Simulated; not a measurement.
# LuH2O4Br, a composed functional: a self-consistent calculation at fixed positions

Program: an electronic-structure code (development build), plane waves with its own PAW datasets. The cell is a known structure type with other elements put in, at an estimated volume. It was generated, and needn't be a real material.

## Input

Lengths are in Å, energies in eV and positions fractional. Keys for the starting density, mixing and convergence are left out.

```yaml
crystal:
  lattice:
    - [3.373721, 0.0, 0.0]
    - [0.0, 3.373721, 0.0]
    - [0.0, 0.0, 8.010918]
  atoms:
    - { symbol: Lu, position: [0.0, 0.0, 0.0] }
    - { symbol: H, position: [0.5, 0.5, 0.7293] }
    - { symbol: H, position: [0.5, 0.5, 0.2707] }
    - { symbol: O, position: [0.5, 0.0, 0.854] }
    - { symbol: O, position: [0.0, 0.5, 0.854] }
    - { symbol: O, position: [0.5, 0.0, 0.146] }
    - { symbol: O, position: [0.0, 0.5, 0.146] }
    - { symbol: Br, position: [0.0, 0.0, 0.5] }
kpoints:
  mp_grid: { grid: [5, 5, 3], shift: [0.5, 0.5, 0.5] }
magnetization:
  spin_polarized: false
scf:
  occupations: { method: fermi_dirac }
  lower_state_search: "off"
hamiltonian:
  pseudopotentials: { kind: paw }
  xc: { exchange: r2scan, correlation: pbe }
basis:
  ecutwfc: 500
```

## Result

- Free energy: -19828.3011 eV per cell, -2478.5376 eV per atom (its zero depends on the PAW datasets)
- Energy extrapolated to zero smearing: -19828.1709 eV per cell
- Valence electrons: 58
- k-points at the start of the run: 12
- Spin: not polarised

Electrons near each atom are the smooth valence density's integral over a sphere (radii in Å: Lu 1.40, H 0.66, O 0.95, Br 1.40). The spheres may overlap, only waves up to 11 Å⁻¹ are summed, and the values aren't ionic charges.

| Atom | Electrons |
|---|---|
| Lu 1 | 24.15 |
| H 2 | 0.29 |
| H 3 | 0.29 |
| O 4 | 5.59 |
| O 5 | 5.59 |
| O 6 | 5.59 |
| O 7 | 5.59 |
| Br 8 | 5.82 |

Long-wave Fourier components of the smooth valence density, as its integral over the cell times exp(-iG·r), in electrons:

| h k l | d, Å | Re | Im |
|---|---|---|---|
| 0 0 1 | 8.011 | 31.0 | 0.00 |
| 0 0 2 | 4.005 | 17.4 | 0.00 |
| 0 1 0 | 3.374 | 20.9 | 0.00 |
| 1 0 0 | 3.374 | 20.9 | 0.00 |
| 0 1 1 | 3.109 | 14.7 | 0.00 |
| 0 1 -1 | 3.109 | 14.7 | 0.00 |
| 1 0 1 | 3.109 | 14.7 | 0.00 |
| 1 0 -1 | 3.109 | 14.7 | 0.00 |
| 0 0 3 | 2.670 | -0.93 | 0.00 |
| 0 1 2 | 2.580 | 18.3 | 0.00 |
| 0 1 -2 | 2.580 | 18.3 | 0.00 |
| 1 0 2 | 2.580 | 18.3 | 0.00 |
| 1 0 -2 | 2.580 | 18.3 | 0.00 |
| 1 1 0 | 2.386 | 2.06 | 0.00 |

This state isn't known to be the ground state.
